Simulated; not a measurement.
# Sr4In7GaP8, PBE: a self-consistent calculation at fixed positions

Program: an electronic-structure code (development build), plane waves with its own PAW datasets. The cell is a crystal's, with a point defect. It was generated, and needn't be a real material.

## Input

Lengths are in Å, energies in eV and positions fractional. Keys for the starting density, mixing and convergence are left out.

```yaml
crystal:
  lattice:
    - [6.147065, 3.53169, 0.026951]
    - [-2.057727, 3.546768, 0.000875]
    - [0.056718, 0.037142, 17.840495]
  atoms:
    - { symbol: Sr, position: [0.023247, 0.007133, 0.495707] }
    - { symbol: Sr, position: [0.491823, 0.483939, 0.507958] }
    - { symbol: Sr, position: [0.998989, 0.016903, 0.990356] }
    - { symbol: Sr, position: [0.498343, 0.518539, 0.002733] }
    - { symbol: In, position: [0.331417, 0.985876, 0.335336] }
    - { symbol: In, position: [0.839033, 0.515052, 0.339318] }
    - { symbol: In, position: [0.163194, 0.511199, 0.831902] }
    - { symbol: In, position: [0.675864, 0.987063, 0.835641] }
    - { symbol: In, position: [0.352459, 0.998541, 0.173431] }
    - { symbol: Ga, position: [0.829009, 0.513571, 0.17334] }
    - { symbol: In, position: [0.146798, 0.487941, 0.67261] }
    - { symbol: In, position: [0.688258, 0.950246, 0.668945] }
    - { symbol: P, position: [0.174603, 0.49031, 0.389267] }
    - { symbol: P, position: [0.664742, 0.004484, 0.393473] }
    - { symbol: P, position: [0.316252, 0.995809, 0.88583] }
    - { symbol: P, position: [0.840677, 0.420655, 0.897898] }
    - { symbol: P, position: [0.179004, 0.50417, 0.114761] }
    - { symbol: P, position: [0.677331, 0.020376, 0.113827] }
    - { symbol: P, position: [0.348849, 0.989276, 0.605169] }
    - { symbol: P, position: [0.841649, 0.52767, 0.605878] }
kpoints:
  mp_grid: { grid: [3, 5, 1], shift: [0.0, 0.0, 0.0] }
magnetization:
  spin_polarized: false
scf:
  occupations: { method: fermi_dirac, width: 0.0256 }
  lower_state_search: "off"
hamiltonian:
  pseudopotentials: { kind: paw }
  xc: pbe
total_charge: -1
basis:
  ecutwfc: 420
```

## Result

- Free energy: -63191.5188 eV per cell, -3159.5759 eV per atom (its zero depends on the PAW datasets)
- Energy extrapolated to zero smearing: -63191.5117 eV per cell
- Valence electrons: 185
- k-points at the start of the run: 8
- Spin: not polarised

Electrons near each atom are the smooth valence density's integral over a sphere (radii in Å: Sr 1.40, In 1.40, Ga 1.40, P 1.39). The spheres may overlap, only waves up to 11 Å⁻¹ are summed, and the values aren't ionic charges.

| Atom | Electrons |
|---|---|
| Sr 1 | 8.11 |
| Sr 2 | 8.14 |
| Sr 3 | 8.16 |
| Sr 4 | 8.08 |
| In 5 | 11.60 |
| In 6 | 11.52 |
| In 7 | 11.61 |
| In 8 | 11.53 |
| In 9 | 11.54 |
| Ga 10 | 11.83 |
| In 11 | 11.50 |
| In 12 | 11.56 |
| P 13 | 4.69 |
| P 14 | 4.58 |
| P 15 | 4.63 |
| P 16 | 4.72 |
| P 17 | 4.49 |
| P 18 | 4.54 |
| P 19 | 4.54 |
| P 20 | 4.71 |

Long-wave Fourier components of the smooth valence density, as its integral over the cell times exp(-iG·r), in electrons:

| h k l | d, Å | Re | Im |
|---|---|---|---|
| 0 0 1 | 17.840 | -1.15 | 0.21 |
| 0 0 2 | 8.920 | -7.39 | 2.37 |
| 1 0 0 | 7.089 | 2.72 | 0.88 |
| 1 0 1 | 6.605 | -1.28 | 5.59 |
| 1 0 -1 | 6.571 | -0.29 | -2.50 |
| 0 0 3 | 5.947 | -1.69 | 1.90 |
| 1 0 2 | 5.571 | 1.15 | 1.39 |
| 1 0 -2 | 5.529 | -3.97 | -4.14 |
| 1 0 3 | 4.573 | 1.91 | 0.33 |
| 1 0 -3 | 4.539 | 3.54 | 1.64 |
| 0 0 4 | 4.460 | -33.8 | 5.34 |
| 0 1 0 | 4.100 | -0.93 | 4.23 |
| 0 1 1 | 3.997 | -0.74 | -0.84 |
| 0 1 -1 | 3.996 | 0.67 | -2.20 |

This state isn't known to be the ground state.
